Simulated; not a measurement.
# Ce2MnO3, PBE with spin-orbit coupling: a self-consistent calculation at fixed positions

Program: an electronic-structure code (development build), plane waves with its own PAW datasets. The cell is a known structure type with other elements put in, then strained and with its atoms displaced. It was generated, and needn't be a real material.

## Input

Lengths are in Å, energies in eV and positions fractional. Keys for the starting density, mixing and convergence are left out.

```yaml
crystal:
  lattice:
    - [-0.022917, 3.456222, 0.030028]
    - [3.802242, -0.024949, 0.024607]
    - [1.848781, 1.661324, -6.313499]
  atoms:
    - { symbol: Ce, position: [0.363723, 0.356776, 0.298308], spin: 1, spin_axis: [0.27247, 0.24485, -0.93049] }
    - { symbol: Ce, position: [0.651704, 0.669944, 0.696658], spin: 1, spin_axis: [0.27247, 0.24485, -0.93049] }
    - { symbol: Mn, position: [0.001446, 0.015273, 0.000769], spin: 4.5, spin_axis: [0.27247, 0.24485, -0.93049] }
    - { symbol: O, position: [0.954695, 0.516454, 0.005148] }
    - { symbol: O, position: [0.183861, 0.174476, 0.67445] }
    - { symbol: O, position: [0.856429, 0.835349, 0.317653] }
kpoints:
  mp_grid: { grid: [5, 5, 3], shift: [0.5, 0.0, 0.5] }
magnetization:
  noncollinear: true
  spin_orbit: true
scf:
  occupations: { method: fermi_dirac, width: 0.0329 }
hamiltonian:
  pseudopotentials: { kind: paw_fr }
  xc: pbe
basis:
  ecutwfc: 420
```

## Result

- Free energy: -18771.2146 eV per cell, -3128.5358 eV per atom (its zero depends on the PAW datasets)
- Energy extrapolated to zero smearing: -18771.1953 eV per cell
- Valence electrons: 57
- k-points at the start of the run: 75
- Spin: spinor wavefunctions
- Total spin moment of the cell: about (-0.1, 0.4, 0.1) μB

Electrons near each atom are the smooth valence density's integral over a sphere (radii in Å: Ce 1.40, Mn 1.40, O 0.95). The spheres may overlap, only waves up to 11 Å⁻¹ are summed, and the values aren't ionic charges. The spin moments are the program's own, under a smooth weight round each atom that overlaps its neighbours', so an atom can show some of a neighbour's spin and they needn't add up to the total.

| Atom | Electrons | Spin moment (x, y, z), μB |
|---|---|---|
| Ce 1 | 9.47 | 0.33, -0.66, -0.08 |
| Ce 2 | 9.46 | 0.34, -0.69, -0.07 |
| Mn 3 | 15.14 | -0.93, 1.94, 0.23 |
| O 4 | 5.76 | -0.12, 0.25, 0.03 |
| O 5 | 5.67 | -0.02, 0.03, 0.00 |
| O 6 | 5.68 | -0.02, 0.05, 0.01 |

Long-wave Fourier components of the smooth valence density, as its integral over the cell times exp(-iG·r), in electrons:

| h k l | d, Å | Re | Im |
|---|---|---|---|
| 0 0 1 | 6.340 | 8.47 | -0.47 |
| 0 1 0 | 3.655 | 4.68 | -0.19 |
| 0 1 1 | 3.628 | 4.85 | -0.02 |
| 1 0 0 | 3.349 | 13.6 | 0.94 |
| 1 0 1 | 3.319 | 14.6 | 0.70 |
| 0 0 2 | 3.170 | 1.59 | -0.95 |
| 0 1 -1 | 2.845 | 5.31 | -0.96 |
| 0 1 2 | 2.808 | 5.08 | -0.91 |
| 1 0 -1 | 2.698 | 12.5 | 2.05 |
| 1 0 2 | 2.653 | 12.5 | 1.22 |
| 1 -1 0 | 2.574 | 20.4 | -1.24 |
| 1 1 1 | 2.540 | 19.6 | -3.41 |
| 1 -1 -1 | 2.389 | 0.99 | -0.40 |
| 1 -1 1 | 2.382 | -0.44 | -0.46 |

This state isn't known to be the ground state. An open f shell has many self-consistent states, and a run often ends in a higher one.
